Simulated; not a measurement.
# Tm2TeO2, PBE: a self-consistent calculation at fixed positions

Program: an electronic-structure code (development build), plane waves with its own PAW datasets. The cell is a known structure type with other elements put in, then strained and with its atoms displaced. It was generated, and needn't be a real material.

## Input

Lengths are in Å, energies in eV and positions fractional. Keys for the starting density, mixing and convergence are left out.

```yaml
crystal:
  lattice:
    - [1.959704, 3.564589, 0.088756]
    - [-1.990956, 3.582632, 0.0094]
    - [0.138294, 0.098761, 7.011402]
  atoms:
    - { symbol: Tm, position: [0.330495, 0.350236, 0.282651] }
    - { symbol: Tm, position: [0.667859, 0.624293, 0.717429] }
    - { symbol: Te, position: [0.060927, 0.974364, 0.997647] }
    - { symbol: O, position: [0.394881, 0.293894, 0.631937] }
    - { symbol: O, position: [0.629758, 0.677919, 0.345897] }
kpoints:
  mp_grid: { grid: [5, 5, 3], shift: [0.0, 0.0, 0.5] }
magnetization:
  spin_polarized: false
scf:
  occupations: { method: fermi_dirac }
  lower_state_search: "off"
hamiltonian:
  pseudopotentials: { kind: paw }
  xc: pbe
basis:
  ecutwfc: 420
```

## Result

- Free energy: -33943.7660 eV per cell, -6788.7532 eV per atom (its zero depends on the PAW datasets)
- Energy extrapolated to zero smearing: -33943.3678 eV per cell
- Valence electrons: 74
- k-points at the start of the run: 38
- Spin: not polarised

Electrons near each atom are the smooth valence density's integral over a sphere (radii in Å: Tm 1.40, Te 1.40, O 0.95). The spheres may overlap, only waves up to 11 Å⁻¹ are summed, and the values aren't ionic charges.

| Atom | Electrons |
|---|---|
| Tm 1 | 20.82 |
| Tm 2 | 20.84 |
| Te 3 | 14.29 |
| O 4 | 5.59 |
| O 5 | 5.58 |

Long-wave Fourier components of the smooth valence density, as its integral over the cell times exp(-iG·r), in electrons:

| h k l | d, Å | Re | Im |
|---|---|---|---|
| 0 0 1 | 7.005 | -1.39 | -0.28 |
| 1 1 0 | 3.572 | -4.87 | -3.43 |
| 0 0 2 | 3.503 | -22.8 | 0.03 |
| 0 1 0 | 3.470 | -15.1 | -0.38 |
| 1 0 0 | 3.442 | -14.1 | -3.46 |
| 1 1 1 | 3.219 | 37.3 | 0.31 |
| 1 0 1 | 3.150 | -5.92 | -3.76 |
| 1 1 -1 | 3.147 | -8.84 | -5.19 |
| 0 1 -1 | 3.136 | 33.0 | 3.60 |
| 0 1 1 | 3.083 | -1.21 | 1.54 |
| 1 0 -1 | 3.031 | 38.3 | -3.42 |
| 1 1 2 | 2.537 | 14.0 | -0.46 |
| 1 0 2 | 2.516 | 26.0 | -2.91 |
| 0 1 -2 | 2.492 | 23.7 | 1.28 |

This state isn't known to be the ground state.
